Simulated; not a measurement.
# Cr2O6Si2, PBE: a self-consistent calculation at fixed positions

Program: an electronic-structure code (development build), plane waves with its own PAW datasets. The cell is a known structure type with other elements put in, then strained and with its atoms displaced. It was generated, and needn't be a real material.

## Input

Lengths are in Å, energies in eV and positions fractional. Keys for the starting density, mixing and convergence are left out.

```yaml
crystal:
  lattice:
    - [2.577353, 4.314791, 0.124461]
    - [-2.491514, 4.265231, 0.145027]
    - [-0.049945, -2.698623, 5.046352]
  atoms:
    - { symbol: Cr, position: [0.002508, 0.99501, 0.010243] }
    - { symbol: Cr, position: [0.501709, 0.507952, 0.496141] }
    - { symbol: O, position: [0.944132, 0.24476, 0.757825] }
    - { symbol: O, position: [0.548087, 0.944116, 0.739417] }
    - { symbol: O, position: [0.26139, 0.534, 0.750873] }
    - { symbol: O, position: [0.055079, 0.756185, 0.259115] }
    - { symbol: O, position: [0.450283, 0.046966, 0.250534] }
    - { symbol: O, position: [0.759858, 0.440993, 0.250843] }
    - { symbol: Si, position: [0.251202, 0.25121, 0.754246] }
    - { symbol: Si, position: [0.746386, 0.74789, 0.250138] }
kpoints:
  mp_grid: { grid: [4, 4, 4], shift: [0.0, 0.5, 0.5] }
magnetization:
  spin_polarized: false
scf:
  occupations: { method: fermi_dirac }
  lower_state_search: "off"
hamiltonian:
  pseudopotentials: { kind: paw }
  xc: pbe
basis:
  ecutwfc: 420
```

## Result

- Free energy: -11430.1351 eV per cell, -1143.0135 eV per atom (its zero depends on the PAW datasets)
- Energy extrapolated to zero smearing: -11429.8510 eV per cell
- Valence electrons: 72
- k-points at the start of the run: 32
- Spin: not polarised

Electrons near each atom are the smooth valence density's integral over a sphere (radii in Å: Cr 1.40, O 0.95, Si 1.40). The spheres may overlap, only waves up to 11 Å⁻¹ are summed, and the values aren't ionic charges.

| Atom | Electrons |
|---|---|
| Cr 1 | 13.27 |
| Cr 2 | 13.23 |
| O 3 | 5.84 |
| O 4 | 5.86 |
| O 5 | 5.96 |
| O 6 | 5.87 |
| O 7 | 5.87 |
| O 8 | 5.92 |
| Si 9 | 7.85 |
| Si 10 | 7.72 |

Long-wave Fourier components of the smooth valence density, as its integral over the cell times exp(-iG·r), in electrons:

| h k l | d, Å | Re | Im |
|---|---|---|---|
| 0 0 1 | 5.128 | -0.39 | -1.03 |
| 1 0 0 | 4.259 | -0.28 | -0.09 |
| 0 1 0 | 4.206 | 0.29 | 0.39 |
| 1 1 -1 | 4.061 | 0.57 | 1.47 |
| 1 1 0 | 3.846 | 14.8 | -0.81 |
| 1 0 -1 | 3.780 | 14.8 | 0.81 |
| 0 1 -1 | 3.707 | 13.6 | -0.09 |
| 0 1 1 | 2.932 | 23.5 | -1.46 |
| 1 0 1 | 2.932 | 23.7 | -1.20 |
| 1 1 -2 | 2.776 | 22.2 | -0.30 |
| 1 1 1 | 2.577 | 0.05 | -0.53 |
| 0 0 2 | 2.564 | -8.69 | -0.21 |
| 1 -1 0 | 2.534 | 6.36 | 0.42 |
| 2 1 -1 | 2.509 | 6.49 | -0.49 |

This state isn't known to be the ground state.
